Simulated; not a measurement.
# Cl7Tl2Cs3, a composed functional: a self-consistent calculation at fixed positions

Program: an electronic-structure code (development build), plane waves with its own PAW datasets. The cell is a known structure type with other elements put in, then strained and with its atoms displaced. It was generated, and needn't be a real material.

## Input

Lengths are in Å, energies in eV and positions fractional. Keys for the starting density, mixing and convergence are left out.

```yaml
crystal:
  lattice:
    - [-0.046641, 5.207036, -0.04679]
    - [5.195448, -0.046641, 0.023661]
    - [2.512792, 2.702037, -13.430592]
  atoms:
    - { symbol: Cl, position: [0.527029, 0.479702, 0.98925] }
    - { symbol: Cl, position: [0.584049, 0.073305, 0.802511] }
    - { symbol: Cl, position: [0.136836, 0.59897, 0.806043] }
    - { symbol: Cl, position: [0.399532, 0.90476, 0.19305] }
    - { symbol: Cl, position: [0.880219, 0.418673, 0.194348] }
    - { symbol: Tl, position: [0.403147, 0.371489, 0.200753] }
    - { symbol: Tl, position: [0.575989, 0.609631, 0.810208] }
    - { symbol: Cs, position: [0.181589, 0.18817, 0.620056] }
    - { symbol: Cs, position: [0.808674, 0.816231, 0.382768] }
    - { symbol: Cl, position: [0.304051, 0.300254, 0.384549] }
    - { symbol: Cl, position: [0.702019, 0.714679, 0.627461] }
    - { symbol: Cs, position: [0.983443, 0.979225, 0.005149] }
kpoints:
  mp_grid: { grid: [4, 4, 2], shift: [0.5, 0.5, 0.5] }
magnetization:
  spin_polarized: false
scf:
  occupations: { method: fermi_dirac }
  lower_state_search: "off"
hamiltonian:
  pseudopotentials: { kind: paw }
  xc: { exchange: r2scan, correlation: pbe }
basis:
  ecutwfc: 500
```

## Result

- Free energy: -47572.8937 eV per cell, -3964.4078 eV per atom (its zero depends on the PAW datasets)
- Energy extrapolated to zero smearing: -47572.8876 eV per cell
- Valence electrons: 102
- k-points at the start of the run: 16
- Spin: not polarised

Electrons near each atom are the smooth valence density's integral over a sphere (radii in Å: Cl 1.28, Tl 1.40, Cs 1.40). The spheres may overlap, only waves up to 11 Å⁻¹ are summed, and the values aren't ionic charges.

| Atom | Electrons |
|---|---|
| Cl 1 | 6.31 |
| Cl 2 | 6.35 |
| Cl 3 | 6.38 |
| Cl 4 | 6.33 |
| Cl 5 | 6.32 |
| Tl 6 | 11.42 |
| Tl 7 | 11.54 |
| Cs 8 | 6.71 |
| Cs 9 | 6.70 |
| Cl 10 | 6.32 |
| Cl 11 | 6.32 |
| Cs 12 | 6.69 |

Long-wave Fourier components of the smooth valence density, as its integral over the cell times exp(-iG·r), in electrons:

| h k l | d, Å | Re | Im |
|---|---|---|---|
| 0 0 1 | 13.417 | 10.8 | 0.40 |
| 0 0 2 | 6.708 | -21.5 | 1.19 |
| 1 0 1 | 5.128 | -14.9 | -0.24 |
| 0 1 0 | 5.109 | -12.7 | 0.40 |
| 1 0 0 | 5.093 | -17.5 | -0.28 |
| 0 1 1 | 5.091 | -19.2 | 0.66 |
| 1 0 2 | 4.535 | 9.23 | -0.36 |
| 0 1 -1 | 4.510 | 7.05 | 0.90 |
| 0 1 2 | 4.475 | 2.90 | -2.45 |
| 0 0 3 | 4.472 | -10.4 | 0.93 |
| 1 0 -1 | 4.465 | 1.45 | 2.41 |
| 1 0 3 | 3.771 | 16.8 | 1.79 |
| 0 1 -2 | 3.749 | 15.4 | 1.91 |
| 0 1 3 | 3.716 | 16.3 | -2.58 |

This state isn't known to be the ground state.
